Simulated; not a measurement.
# Pb2La2Cs2Se6, a composed functional: a self-consistent calculation at fixed positions

Program: an electronic-structure code (development build), plane waves with its own PAW datasets. The cell is a known structure type with other elements put in, at an estimated volume. It was generated, and needn't be a real material.

## Input

Lengths are in Å, energies in eV and positions fractional. Keys for the starting density, mixing and convergence are left out.

```yaml
crystal:
  lattice:
    - [4.42327, 0.0, 0.0]
    - [2.211635, -7.90518, 0.0]
    - [0.0, 0.0, -11.464997]
  atoms:
    - { symbol: Pb, position: [0.45581, 0.08838, 0.75] }
    - { symbol: Pb, position: [0.54419, 0.91162, 0.25] }
    - { symbol: La, position: [0.0, 0.0, 0.0] }
    - { symbol: La, position: [0.0, 0.0, 0.5] }
    - { symbol: Cs, position: [0.74254, 0.51492, 0.75] }
    - { symbol: Cs, position: [0.25746, 0.48508, 0.25] }
    - { symbol: Se, position: [0.37349, 0.25302, 0.9474] }
    - { symbol: Se, position: [0.62651, 0.74698, 0.4474] }
    - { symbol: Se, position: [0.62651, 0.74698, 0.0526] }
    - { symbol: Se, position: [0.37349, 0.25302, 0.5526] }
    - { symbol: Se, position: [0.06187, 0.87626, 0.75] }
    - { symbol: Se, position: [0.93813, 0.12374, 0.25] }
kpoints:
  mp_grid: { grid: [4, 3, 2], shift: [0.5, 0.5, 0.0] }
magnetization:
  spin_polarized: false
scf:
  occupations: { method: cold, width: 0.0401 }
  lower_state_search: "off"
hamiltonian:
  pseudopotentials: { kind: paw }
  xc:
    exchange: { pbe: { weight: 1.0, kappa: 1.133, mu: 0.172 } }
    correlation: pbe
basis:
  ecutwfc: 420
```

## Result

- Free energy: -80018.7347 eV per cell, -6668.2279 eV per atom (its zero depends on the PAW datasets)
- Energy extrapolated to zero smearing: -80018.7347 eV per cell
- Valence electrons: 164
- k-points at the start of the run: 12
- Spin: not polarised

Electrons near each atom are the smooth valence density's integral over a sphere (radii in Å: Pb 1.40, La 1.40, Cs 1.40, Se 1.40). The spheres may overlap, only waves up to 11 Å⁻¹ are summed, and the values aren't ionic charges.

| Atom | Electrons |
|---|---|
| Pb 1 | 12.20 |
| Pb 2 | 12.20 |
| La 3 | 8.19 |
| La 4 | 8.19 |
| Cs 5 | 6.70 |
| Cs 6 | 6.70 |
| Se 7 | 15.10 |
| Se 8 | 15.10 |
| Se 9 | 15.10 |
| Se 10 | 15.10 |
| Se 11 | 15.12 |
| Se 12 | 15.12 |

Long-wave Fourier components of the smooth valence density, as its integral over the cell times exp(-iG·r), in electrons:

| h k l | d, Å | Re | Im |
|---|---|---|---|
| 0 1 0 | 7.905 | 45.2 | 0.00 |
| 0 1 1 | 6.508 | 9.73 | 0.00 |
| 0 1 -1 | 6.508 | -9.73 | 0.00 |
| 0 0 2 | 5.732 | -2.99 | 0.00 |
| 0 1 2 | 4.641 | -13.4 | 0.00 |
| 0 1 -2 | 4.641 | -13.4 | 0.00 |
| 1 0 0 | 4.260 | -19.6 | 0.00 |
| 1 1 0 | 4.260 | -19.6 | 0.00 |
| 1 0 1 | 3.993 | 17.4 | 0.00 |
| 1 0 -1 | 3.993 | -17.4 | 0.00 |
| 1 1 1 | 3.993 | -17.4 | 0.00 |
| 1 1 -1 | 3.993 | 17.4 | 0.00 |
| 0 2 0 | 3.953 | -21.3 | 0.00 |
| 0 2 1 | 3.737 | -7.56 | 0.00 |

This state isn't known to be the ground state.
